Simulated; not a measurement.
# LuPb, HSE06: a self-consistent calculation at fixed positions

Program: an electronic-structure code (development build), plane waves with its own PAW datasets. The cell is a known structure type with other elements put in, at an estimated volume. It was generated, and needn't be a real material.

## Input

Lengths are in Å, energies in eV and positions fractional. Keys for the starting density, mixing and convergence are left out.

```yaml
crystal:
  lattice:
    - [0.0, 3.050531, 3.050531]
    - [3.050531, 0.0, 3.050531]
    - [3.050531, 3.050531, 0.0]
  atoms:
    - { symbol: Lu, position: [0.0, 0.0, 0.0] }
    - { symbol: Pb, position: [0.5, 0.5, 0.5] }
kpoints:
  mp_grid: { grid: [3, 3, 3], shift: [0, 0, 0] }
magnetization:
  spin_polarized: false
scf:
  occupations: { method: fermi_dirac }
hamiltonian:
  pseudopotentials: { kind: paw }
  xc: hse06
basis:
  ecutwfc: 420
```

## Result

The hybrid ran on the mesh above. Its free energy and density were then corrected to a 5×5×5 mesh, by adding the change that a PBE run showed between the two meshes.

- Free energy: -26642.8634 eV per cell, -13321.4317 eV per atom (its zero depends on the PAW datasets)
- Valence electrons: 39
- k-points at the start of the run: 4
- Spin: not polarised

Electrons near each atom are the smooth valence density's integral over a sphere (radii in Å: Lu 1.40, Pb 1.40). The spheres may overlap, only waves up to 11 Å⁻¹ are summed, and the values aren't ionic charges.

| Atom | Electrons |
|---|---|
| Lu 1 | 22.80 |
| Pb 2 | 12.30 |

Long-wave Fourier components of the smooth valence density, as its integral over the cell times exp(-iG·r), in electrons:

| h k l | d, Å | Re | Im |
|---|---|---|---|
| 0 0 1 | 3.522 | 9.86 | 0.00 |
| 0 1 0 | 3.522 | 9.86 | 0.00 |
| 1 0 0 | 3.522 | 9.86 | 0.00 |
| 1 1 1 | 3.522 | 9.86 | 0.00 |
| 0 1 1 | 3.050 | 24.9 | 0.00 |
| 1 0 1 | 3.050 | 24.9 | 0.00 |
| 1 1 0 | 3.050 | 24.9 | 0.00 |
| 1 2 1 | 2.157 | 18.3 | 0.00 |
| 2 1 1 | 2.157 | 18.3 | 0.00 |
| 0 1 -1 | 2.157 | 18.3 | 0.00 |
| 1 0 -1 | 2.157 | 18.3 | 0.00 |
| 1 1 2 | 2.157 | 18.3 | 0.00 |
| 1 -1 0 | 2.157 | 18.3 | 0.00 |
| 0 1 2 | 1.839 | 7.94 | 0.00 |

This state isn't known to be the ground state.
